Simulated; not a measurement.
# Al2F2Br2, a composed functional: a self-consistent calculation at fixed positions

Program: an electronic-structure code (development build), plane waves with its own PAW datasets. The cell is a known structure type with other elements put in, then strained and with its atoms displaced. It was generated, and needn't be a real material.

## Input

Lengths are in Å, energies in eV and positions fractional. Keys for the starting density, mixing and convergence are left out.

```yaml
crystal:
  lattice:
    - [3.758895, 0.018536, -0.022624]
    - [0.018536, 3.803894, 0.037395]
    - [-0.04108, 0.067901, 7.049554]
  atoms:
    - { symbol: Al, position: [0.952494, 0.499896, 0.191085] }
    - { symbol: Al, position: [0.452996, 0.983632, 0.82524] }
    - { symbol: F, position: [0.950677, 0.95116, 0.989837] }
    - { symbol: F, position: [0.4935, 0.45245, 0.978298] }
    - { symbol: Br, position: [0.987949, 0.596143, 0.658842] }
    - { symbol: Br, position: [0.494735, 0.029224, 0.375527] }
kpoints:
  mp_grid: { grid: [5, 5, 3], shift: [0.5, 0.0, 0.0] }
magnetization:
  spin_polarized: false
scf:
  occupations: { method: fermi_dirac, width: 0.0218 }
  lower_state_search: "off"
hamiltonian:
  pseudopotentials: { kind: paw }
  xc: { exchange: r2scan, correlation: pbe }
basis:
  ecutwfc: 500
```

## Result

- Free energy: -8286.6796 eV per cell, -1381.1133 eV per atom (its zero depends on the PAW datasets)
- Energy extrapolated to zero smearing: -8286.6774 eV per cell
- Valence electrons: 34
- k-points at the start of the run: 38
- Spin: not polarised

Electrons near each atom are the smooth valence density's integral over a sphere (radii in Å: Al 1.40, F 0.96, Br 1.40). The spheres may overlap, only waves up to 11 Å⁻¹ are summed, and the values aren't ionic charges.

| Atom | Electrons |
|---|---|
| Al 1 | 1.65 |
| Al 2 | 1.73 |
| F 3 | 6.75 |
| F 4 | 6.75 |
| Br 5 | 6.18 |
| Br 6 | 6.13 |

Long-wave Fourier components of the smooth valence density, as its integral over the cell times exp(-iG·r), in electrons:

| h k l | d, Å | Re | Im |
|---|---|---|---|
| 0 0 1 | 7.048 | 7.45 | 1.98 |
| 0 1 0 | 3.803 | 0.54 | 1.67 |
| 1 0 0 | 3.759 | -0.17 | 1.74 |
| 0 0 2 | 3.524 | 8.75 | 2.75 |
| 0 1 1 | 3.375 | -2.94 | -4.64 |
| 1 0 -1 | 3.333 | 0.44 | -2.35 |
| 0 1 -1 | 3.320 | 1.16 | 3.50 |
| 1 0 1 | 3.300 | 0.24 | 5.22 |
| 1 1 0 | 2.687 | 4.50 | 6.15 |
| 1 -1 0 | 2.660 | 5.83 | -3.25 |
| 0 1 2 | 2.611 | 2.58 | 2.58 |
| 1 0 -2 | 2.586 | -1.05 | 6.05 |
| 0 1 -2 | 2.560 | -0.75 | -3.30 |
| 1 0 2 | 2.556 | -0.90 | -3.33 |

This state isn't known to be the ground state.
